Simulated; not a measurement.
# Si10Sr5Pd10, a composed functional: a self-consistent calculation at fixed positions

Program: an electronic-structure code (development build), plane waves with its own PAW datasets. The cell is a slab in vacuum. It was generated, and needn't be a real material.

## Input

Lengths are in Å, energies in eV and positions fractional. Keys for the starting density, mixing and convergence are left out.

```yaml
crystal:
  lattice:
    - [5.882281, 0.0, 0.0]
    - [-2.833502, -5.108794, 0.0]
    - [0.0, 0.0, 30.95944575]
  atoms:
    - { symbol: Si, position: [0.499617, 0.495879, 0.28258847] }
    - { symbol: Si, position: [0.023392, 0.02038, 0.37391944] }
    - { symbol: Si, position: [0.527829, 0.50307, 0.47372422] }
    - { symbol: Si, position: [0.010049, 0.978581, 0.576009] }
    - { symbol: Si, position: [0.515541, 0.478775, 0.67958067] }
    - { symbol: Si, position: [0.769029, 0.235417, 0.27455272] }
    - { symbol: Si, position: [0.270478, 0.748204, 0.37995073] }
    - { symbol: Si, position: [0.772154, 0.231671, 0.48163725] }
    - { symbol: Si, position: [0.298709, 0.74949, 0.58248601] }
    - { symbol: Si, position: [0.784412, 0.238978, 0.67998378] }
    - { symbol: Sr, position: [0.104242, 0.835578, 0.28201236] }
    - { symbol: Sr, position: [0.650193, 0.351024, 0.38002488] }
    - { symbol: Sr, position: [0.128369, 0.84187, 0.47391938] }
    - { symbol: Sr, position: [0.670194, 0.355982, 0.57887593] }
    - { symbol: Sr, position: [0.171525, 0.870248, 0.6798602] }
    - { symbol: Pd, position: [0.163489, 0.411284, 0.32562906] }
    - { symbol: Pd, position: [0.638402, 0.856637, 0.43249548] }
    - { symbol: Pd, position: [0.148856, 0.338191, 0.53238207] }
    - { symbol: Pd, position: [0.656828, 0.83575, 0.62686291] }
    - { symbol: Pd, position: [0.162625, 0.325683, 0.7235502] }
    - { symbol: Pd, position: [0.651689, 0.896197, 0.3254535] }
    - { symbol: Pd, position: [0.127193, 0.357522, 0.4233237] }
    - { symbol: Pd, position: [0.641163, 0.865738, 0.53134916] }
    - { symbol: Pd, position: [0.120682, 0.317696, 0.62620499] }
    - { symbol: Pd, position: [0.662189, 0.816482, 0.72544728] }
kpoints:
  mp_grid: { grid: [4, 4, 1], shift: [0.0, 0.5, 0.0] }
magnetization:
  spin_polarized: false
scf:
  occupations: { method: methfessel_paxton, width: 0.2289 }
  lower_state_search: "off"
hamiltonian:
  pseudopotentials: { kind: paw }
  xc: { exchange: slater, correlation: pbe }
efield:
  axis: 3
  dipole_correction: true
basis:
  ecutwfc: 420
```

## Result

- Free energy: -90892.9254 eV per cell, -3635.7170 eV per atom (its zero depends on the PAW datasets)
- Energy extrapolated to zero smearing: -90892.9218 eV per cell
- Valence electrons: 270
- k-points at the start of the run: 8
- Spin: not polarised

Electrons near each atom are the smooth valence density's integral over a sphere (radii in Å: Si 1.40, Sr 1.40, Pd 1.40). The spheres may overlap, only waves up to 11 Å⁻¹ are summed, and the values aren't ionic charges.

| Atom | Electrons |
|---|---|
| Si 1 | 3.32 |
| Si 2 | 3.46 |
| Si 3 | 3.45 |
| Si 4 | 3.76 |
| Si 5 | 3.73 |
| Si 6 | 3.14 |
| Si 7 | 3.46 |
| Si 8 | 3.40 |
| Si 9 | 3.46 |
| Si 10 | 3.32 |
| Sr 11 | 8.08 |
| Sr 12 | 8.11 |
| Sr 13 | 8.09 |
| Sr 14 | 8.11 |
| Sr 15 | 8.07 |
| Pd 16 | 17.56 |
| Pd 17 | 17.50 |
| Pd 18 | 17.41 |
| Pd 19 | 17.49 |
| Pd 20 | 17.31 |
| Pd 21 | 17.48 |
| Pd 22 | 17.48 |
| Pd 23 | 17.50 |
| Pd 24 | 17.45 |
| Pd 25 | 17.26 |

Long-wave Fourier components of the smooth valence density, as its integral over the cell times exp(-iG·r), in electrons:

| h k l | d, Å | Re | Im |
|---|---|---|---|
| 0 0 1 | 30.959 | -172 | 12.6 |
| 0 0 2 | 15.480 | -0.76 | -2.58 |
| 0 0 3 | 10.320 | 59.2 | -9.60 |
| 0 0 4 | 7.740 | -3.03 | -1.56 |
| 0 0 5 | 6.192 | -31.6 | 15.6 |
| 0 0 6 | 5.160 | -3.34 | -0.76 |
| 1 0 0 | 5.144 | 5.77 | 1.05 |
| 0 1 0 | 5.109 | 3.75 | 2.22 |
| 1 0 1 | 5.074 | -3.45 | -3.18 |
| 1 0 -1 | 5.074 | -1.57 | -2.52 |
| 1 -1 0 | 5.051 | 32.3 | 111 |
| 0 1 1 | 5.041 | -0.92 | 4.02 |
| 0 1 -1 | 5.041 | -4.49 | -1.83 |
| 1 -1 1 | 4.985 | -30.7 | -49.5 |

This state isn't known to be the ground state.
